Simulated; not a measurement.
# O2Ni2Si4NaF, PBE +U: a self-consistent calculation at fixed positions

Program: an electronic-structure code (development build), plane waves with its own PAW datasets. The cell is a stack of two films. It was generated, and needn't be a real material.

## Input

Lengths are in Å, energies in eV and positions fractional. Keys for the starting density, mixing and convergence are left out.

```yaml
crystal:
  lattice:
    - [4.068901, 0.019069, -0.040895]
    - [0.015936, 3.420983, 0.039534]
    - [-0.095791, 0.110811, 9.764853]
  atoms:
    - { symbol: O, position: [0.261487, 0.3632, 0.049639] }
    - { symbol: O, position: [0.745741, 0.354663, 0.342819] }
    - { symbol: Ni, position: [0.254698, 0.865076, 0.445418], spin: 2.0 }
    - { symbol: Ni, position: [0.745176, 0.35286, 0.65484], spin: 2.0 }
    - { symbol: Si, position: [0.260757, 0.822158, 0.256945] }
    - { symbol: Si, position: [0.760533, 0.84307, 0.151524] }
    - { symbol: Si, position: [0.289057, 0.340851, 0.552631] }
    - { symbol: Si, position: [0.75504, 0.829317, 0.556352] }
    - { symbol: Na, position: [0.772784, 0.695279, 0.854084] }
    - { symbol: F, position: [0.272323, 0.715544, 0.840141] }
kpoints:
  mp_grid: { grid: [5, 5, 2], shift: [0.0, 0.5, 0.5] }
magnetization:
  spin_polarized: true
scf:
  occupations: { method: fermi_dirac, width: 0.0301 }
hamiltonian:
  pseudopotentials: { kind: paw }
  xc: pbe
  hubbard:
    projectors: all-electron-ortho-atomic
    sites:
      - { species: Ni, l: d, u_eff: 1.74 }
      - { species: O, l: p, u_eff: 5.16 }
basis:
  ecutwfc: 420
```

## Result

- Free energy: -17634.8439 eV per cell, -1763.4844 eV per atom (its zero depends on the PAW datasets)
- Energy extrapolated to zero smearing: -17634.8384 eV per cell
- Valence electrons: 80
- k-points at the start of the run: 25
- Spin: collinear
- Total spin moment of the cell: about -0.9 μB

Electrons near each atom are the smooth valence density's integral over a sphere (radii in Å: O 0.95, Ni 1.38, Si 1.40, Na 1.40, F 0.96). The spheres may overlap, only waves up to 11 Å⁻¹ are summed, and the values aren't ionic charges. The spin moments are the program's own, from other spheres that don't overlap.

| Atom | Electrons | Spin moment, μB |
|---|---|---|
| O 1 | 5.32 | -0.87 |
| O 2 | 5.46 | 0.03 |
| Ni 3 | 18.87 | 0.01 |
| Ni 4 | 18.54 | 0.00 |
| Si 5 | 4.08 | 0.01 |
| Si 6 | 3.04 | 0.00 |
| Si 7 | 4.44 | 0.00 |
| Si 8 | 4.59 | 0.00 |
| Na 9 | 8.69 | 0.00 |
| F 10 | 6.66 | -0.04 |

Long-wave Fourier components of the smooth valence density, as its integral over the cell times exp(-iG·r), in electrons:

| h k l | d, Å | Re | Im |
|---|---|---|---|
| 0 0 1 | 9.761 | -19.7 | 10.5 |
| 0 0 2 | 4.881 | 4.67 | 5.42 |
| 1 0 0 | 4.068 | -1.73 | 1.03 |
| 1 0 -1 | 3.782 | 16.6 | 0.13 |
| 1 0 1 | 3.729 | -14.5 | 0.03 |
| 0 1 0 | 3.420 | -7.49 | 6.79 |
| 0 0 3 | 3.254 | -0.45 | -6.87 |
| 0 1 1 | 3.251 | -6.14 | -8.38 |
| 0 1 -1 | 3.205 | -7.55 | 13.3 |
| 1 0 -2 | 3.156 | -15.4 | -20.6 |
| 1 0 2 | 3.095 | 14.4 | -19.4 |
| 0 1 2 | 2.832 | -16.0 | 13.9 |
| 0 1 -2 | 2.771 | 33.4 | -3.41 |
| 1 1 0 | 2.631 | 18.1 | -15.7 |

This state isn't known to be the ground state.
